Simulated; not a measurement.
# Cr2O2S4Nd2, r2SCAN: a self-consistent calculation at fixed positions

Program: an electronic-structure code (development build), plane waves with its own PAW datasets. The cell is strained, with displaced atoms. It was generated, and needn't be a real material.

## Input

Lengths are in Å, energies in eV and positions fractional. Keys for the starting density, mixing and convergence are left out.

```yaml
crystal:
  lattice:
    - [-0.002598, -0.010347, 3.710565]
    - [0.059675, -7.96884, 0.022225]
    - [5.81812, -0.028086, 1.851237]
  atoms:
    - { symbol: Cr, position: [0.510328, 0.495222, 0.986602] }
    - { symbol: Cr, position: [0.003248, 5.9e-05, 0.986851] }
    - { symbol: O, position: [0.858057, 0.936353, 0.325283] }
    - { symbol: O, position: [0.172072, 0.054453, 0.646352] }
    - { symbol: S, position: [0.560774, 0.807522, 0.897123] }
    - { symbol: S, position: [0.441578, 0.20878, 0.083322] }
    - { symbol: Nd, position: [0.262415, 0.80394, 0.457088] }
    - { symbol: Nd, position: [0.747725, 0.215184, 0.533599] }
    - { symbol: S, position: [0.84771, 0.529759, 0.282184] }
    - { symbol: S, position: [0.115306, 0.463453, 0.72118] }
kpoints:
  mp_grid: { grid: [5, 3, 3], shift: [0.5, 0.5, 0.5] }
magnetization:
  spin_polarized: false
scf:
  occupations: { method: fermi_dirac }
  lower_state_search: standard
hamiltonian:
  pseudopotentials: { kind: paw }
  xc: r2scan
basis:
  ecutwfc: 500
```

## Result

- Free energy: -26222.9492 eV per cell, -2622.2949 eV per atom (its zero depends on the PAW datasets)
- Energy extrapolated to zero smearing: -26222.4262 eV per cell
- Valence electrons: 92
- k-points at the start of the run: 23
- Spin: not polarised

Electrons near each atom are the smooth valence density's integral over a sphere (radii in Å: Cr 1.40, O 0.95, S 1.32, Nd 1.40). The spheres may overlap, only waves up to 11 Å⁻¹ are summed, and the values aren't ionic charges.

| Atom | Electrons |
|---|---|
| Cr 1 | 13.26 |
| Cr 2 | 13.36 |
| O 3 | 5.74 |
| O 4 | 5.74 |
| S 5 | 5.38 |
| S 6 | 5.39 |
| Nd 7 | 11.55 |
| Nd 8 | 11.48 |
| S 9 | 5.35 |
| S 10 | 5.41 |

Long-wave Fourier components of the smooth valence density, as its integral over the cell times exp(-iG·r), in electrons:

| h k l | d, Å | Re | Im |
|---|---|---|---|
| 0 1 0 | 7.968 | 10.2 | -0.87 |
| 0 0 1 | 5.819 | 3.50 | 1.40 |
| 0 1 1 | 4.725 | -1.71 | -0.56 |
| 0 1 -1 | 4.674 | -11.8 | 0.26 |
| 0 2 0 | 3.984 | 15.4 | 3.84 |
| 1 0 0 | 3.537 | 2.98 | 0.59 |
| 1 0 1 | 3.534 | -1.47 | 0.48 |
| 0 2 1 | 3.305 | 25.3 | 1.36 |
| 0 2 -1 | 3.270 | 19.6 | -1.82 |
| 1 1 1 | 3.241 | 8.90 | 1.83 |
| 1 1 0 | 3.235 | 26.3 | -2.38 |
| 1 -1 0 | 3.230 | 10.7 | -2.77 |
| 1 -1 1 | 3.220 | 25.1 | 0.49 |
| 0 0 2 | 2.909 | 22.7 | 3.36 |

This state isn't known to be the ground state.
